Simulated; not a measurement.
# Cd2S6P2, a composed functional: a self-consistent calculation at fixed positions

Program: an electronic-structure code (development build), plane waves with its own PAW datasets. The cell is a crystal's, with a point defect. It was generated, and needn't be a real material.

## Input

Lengths are in Å, energies in eV and positions fractional. Keys for the starting density, mixing and convergence are left out.

```yaml
crystal:
  lattice:
    - [2.895118, 5.450204, 0.044944]
    - [-3.36004, 5.718627, 0.01903]
    - [-3.178017, 2.034234, 6.514124]
  atoms:
    - { symbol: Cd, position: [0.340084, 0.317189, 0.986957] }
    - { symbol: S, position: [0.646583, 0.672042, 0.01603] }
    - { symbol: P, position: [0.088993, 0.837307, 0.200504] }
    - { symbol: P, position: [0.96413, 0.099048, 0.805301] }
    - { symbol: Cd, position: [0.790398, 0.135255, 0.262973] }
    - { symbol: S, position: [0.090891, 0.536592, 0.232395] }
    - { symbol: S, position: [0.39643, 0.820686, 0.272162] }
    - { symbol: S, position: [0.238831, 0.8722, 0.717287] }
    - { symbol: S, position: [0.924645, 0.468059, 0.758103] }
    - { symbol: S, position: [0.597296, 0.170256, 0.720345] }
kpoints:
  mp_grid: { grid: [2, 2, 2], shift: [0, 0, 0] }
magnetization:
  spin_polarized: false
scf:
  occupations: { method: gaussian, width: 0.1361 }
hamiltonian:
  pseudopotentials: { kind: paw }
  xc:
    exchange: pbe
    correlation: pbe
    exx: { coeff: 0.399, omega: 0.288 }
basis:
  ecutwfc: 420
```

## Result

The hybrid ran on the mesh above. Its free energy and density were then corrected to a 4×4×3 mesh, by adding the change that a PBE run showed between the two meshes.

- Free energy: -23447.1401 eV per cell, -2344.7140 eV per atom (its zero depends on the PAW datasets)
- Valence electrons: 86
- k-points at the start of the run: 8
- Spin: not polarised

Electrons near each atom are the smooth valence density's integral over a sphere (radii in Å: Cd 1.40, S 1.32, P 1.39). The spheres may overlap, only waves up to 11 Å⁻¹ are summed, and the values aren't ionic charges.

| Atom | Electrons |
|---|---|
| Cd 1 | 18.58 |
| S 2 | 5.00 |
| P 3 | 5.83 |
| P 4 | 5.16 |
| Cd 5 | 18.86 |
| S 6 | 5.58 |
| S 7 | 5.47 |
| S 8 | 5.51 |
| S 9 | 5.27 |
| S 10 | 5.31 |

Long-wave Fourier components of the smooth valence density, as its integral over the cell times exp(-iG·r), in electrons:

| h k l | d, Å | Re | Im |
|---|---|---|---|
| 0 0 1 | 6.516 | 22.2 | -12.1 |
| 0 1 1 | 5.425 | -10.2 | -18.2 |
| 1 1 0 | 5.339 | 8.54 | 15.8 |
| 1 0 0 | 5.093 | -0.48 | -0.45 |
| 0 1 0 | 4.896 | 4.87 | -19.8 |
| 1 1 1 | 4.864 | -3.01 | -2.97 |
| 1 0 -1 | 4.604 | -18.4 | -7.47 |
| 0 1 2 | 3.692 | -12.5 | -1.99 |
| 1 1 -1 | 3.651 | -17.7 | 21.4 |
| 1 0 1 | 3.603 | 2.47 | -14.5 |
| 1 2 1 | 3.316 | 6.03 | -5.61 |
| 0 0 2 | 3.258 | -14.2 | 2.08 |
| 1 1 2 | 3.218 | -23.4 | 4.38 |
| 0 1 -1 | 3.218 | -5.85 | -2.70 |

This state isn't known to be the ground state.
